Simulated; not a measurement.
# Gd2Se4Li2, PBE +U: a self-consistent calculation at fixed positions

Program: an electronic-structure code (development build), plane waves with its own PAW datasets. The cell is a known structure type with other elements put in, at an estimated volume. It was generated, and needn't be a real material.

## Input

Lengths are in Å, energies in eV and positions fractional. Keys for the starting density, mixing and convergence are left out.

```yaml
crystal:
  lattice:
    - [3.97694826, 6.88827539, 0.0]
    - [-1.98847413, 3.44413769, 0.0]
    - [0.0, -2.29608815, 6.65007545]
  atoms:
    - { symbol: Gd, position: [0.0, 0.0, 0.0], spin: 7.0 }
    - { symbol: Gd, position: [0.5, 0.0, 0.0], spin: -7.0 }
    - { symbol: Se, position: [0.128745, 0.25749, 0.77247] }
    - { symbol: Se, position: [0.628745, 0.25749, 0.77247] }
    - { symbol: Se, position: [0.371255, 0.74251, 0.22753] }
    - { symbol: Se, position: [0.871255, 0.74251, 0.22753] }
    - { symbol: Li, position: [0.25, 0.5, 0.5] }
    - { symbol: Li, position: [0.75, 0.5, 0.5] }
kpoints:
  mp_grid: { grid: [3, 5, 3], shift: [0.0, 0.0, 0.0] }
magnetization:
  spin_polarized: true
scf:
  occupations: { method: fermi_dirac }
hamiltonian:
  pseudopotentials: { kind: paw }
  xc: pbe
  hubbard:
    projectors: all-electron-ortho-atomic
    sites: [{ species: Gd, l: f, u_eff: 5.83 }]
basis:
  ecutwfc: 420
```

## Result

- Free energy: -40962.3565 eV per cell, -5120.2946 eV per atom (its zero depends on the PAW datasets)
- Energy extrapolated to zero smearing: -40962.3565 eV per cell
- Valence electrons: 106
- k-points at the start of the run: 23
- Spin: collinear
- Total spin moment of the cell: about 0.0 μB

Electrons near each atom are the smooth valence density's integral over a sphere (radii in Å: Gd 1.40, Se 1.40, Li 1.40). The spheres may overlap, only waves up to 11 Å⁻¹ are summed, and the values aren't ionic charges. The spin moments are the program's own, from other spheres that don't overlap.

| Atom | Electrons | Spin moment, μB |
|---|---|---|
| Gd 1 | 15.84 | 6.97 |
| Gd 2 | 15.84 | -6.97 |
| Se 3 | 15.22 | -0.01 |
| Se 4 | 15.22 | 0.01 |
| Se 5 | 15.22 | 0.01 |
| Se 6 | 15.22 | -0.01 |
| Li 7 | 2.38 | 0.00 |
| Li 8 | 2.38 | 0.00 |

Long-wave Fourier components of the smooth valence density, as its integral over the cell times exp(-iG·r), in electrons:

| h k l | d, Å | Re | Im |
|---|---|---|---|
| 0 0 1 | 6.650 | 34.5 | 0.00 |
| 2 0 0 | 3.394 | 16.8 | 0.00 |
| 2 1 -1 | 3.394 | 16.8 | 0.00 |
| 0 1 0 | 3.394 | 16.8 | 0.00 |
| 0 0 2 | 3.325 | -18.4 | 0.00 |
| 2 1 0 | 3.256 | -20.0 | 0.00 |
| 0 1 -1 | 3.256 | -20.0 | 0.00 |
| 2 0 -1 | 3.256 | -20.0 | 0.00 |
| 2 0 1 | 2.834 | 64.6 | 0.00 |
| 2 1 -2 | 2.834 | 64.6 | 0.00 |
| 0 1 1 | 2.834 | 64.6 | 0.00 |
| 2 1 1 | 2.607 | 5.53 | 0.00 |
| 0 1 -2 | 2.607 | 5.53 | 0.00 |
| 2 0 -2 | 2.607 | 5.53 | 0.00 |

This state isn't known to be the ground state.
